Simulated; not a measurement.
# YRu2Si2, PBE: a self-consistent calculation at fixed positions

Program: an electronic-structure code (development build), plane waves with its own PAW datasets. The cell is a known structure type with other elements put in, then strained and with its atoms displaced. It was generated, and needn't be a real material.

## Input

Lengths are in Å, energies in eV and positions fractional. Keys for the starting density, mixing and convergence are left out.

```yaml
crystal:
  lattice:
    - [-0.021601, 4.043084, -0.003608]
    - [4.050603, -0.021601, 0.063568]
    - [1.93663, 2.015161, -4.946555]
  atoms:
    - { symbol: "Y", position: [0.028215, 0.970329, 0.012194] }
    - { symbol: Ru, position: [0.760981, 0.236897, 0.512631] }
    - { symbol: Ru, position: [0.245064, 0.728349, 0.518437] }
    - { symbol: Si, position: [0.38616, 0.371263, 0.275079] }
    - { symbol: Si, position: [0.609386, 0.625212, 0.764701] }
kpoints:
  mp_grid: { grid: [5, 5, 4], shift: [0.0, 0.5, 0.0] }
magnetization:
  spin_polarized: false
scf:
  occupations: { method: fermi_dirac }
  lower_state_search: "off"
hamiltonian:
  pseudopotentials: { kind: paw }
  xc: pbe
basis:
  ecutwfc: 420
```

## Result

- Free energy: -16881.8579 eV per cell, -3376.3716 eV per atom (its zero depends on the PAW datasets)
- Energy extrapolated to zero smearing: -16881.8067 eV per cell
- Valence electrons: 51
- k-points at the start of the run: 51
- Spin: not polarised

Electrons near each atom are the smooth valence density's integral over a sphere (radii in Å: Y 1.40, Ru 1.40, Si 1.40). The spheres may overlap, only waves up to 11 Å⁻¹ are summed, and the values aren't ionic charges.

| Atom | Electrons |
|---|---|
| Y 1 | 8.88 |
| Ru 2 | 15.54 |
| Ru 3 | 15.56 |
| Si 4 | 4.11 |
| Si 5 | 4.03 |

Long-wave Fourier components of the smooth valence density, as its integral over the cell times exp(-iG·r), in electrons:

| h k l | d, Å | Re | Im |
|---|---|---|---|
| 0 0 1 | 4.975 | -18.5 | 1.98 |
| 0 1 0 | 3.792 | 3.34 | 1.15 |
| 1 0 1 | 3.748 | 3.44 | -1.34 |
| 1 0 0 | 3.744 | 4.87 | -1.23 |
| 0 1 1 | 3.710 | 4.25 | 1.01 |
| 1 -1 0 | 2.876 | -11.9 | 0.64 |
| 1 1 1 | 2.846 | -11.6 | -0.40 |
| 0 1 -1 | 2.606 | 6.00 | 1.43 |
| 1 0 2 | 2.566 | 5.27 | -1.68 |
| 1 0 -1 | 2.562 | 3.99 | -0.39 |
| 0 1 2 | 2.527 | 5.20 | -0.10 |
| 1 -1 1 | 2.516 | 19.2 | -5.35 |
| 1 1 0 | 2.493 | 19.9 | 1.47 |
| 0 0 2 | 2.487 | 18.3 | -3.38 |

This state isn't known to be the ground state.
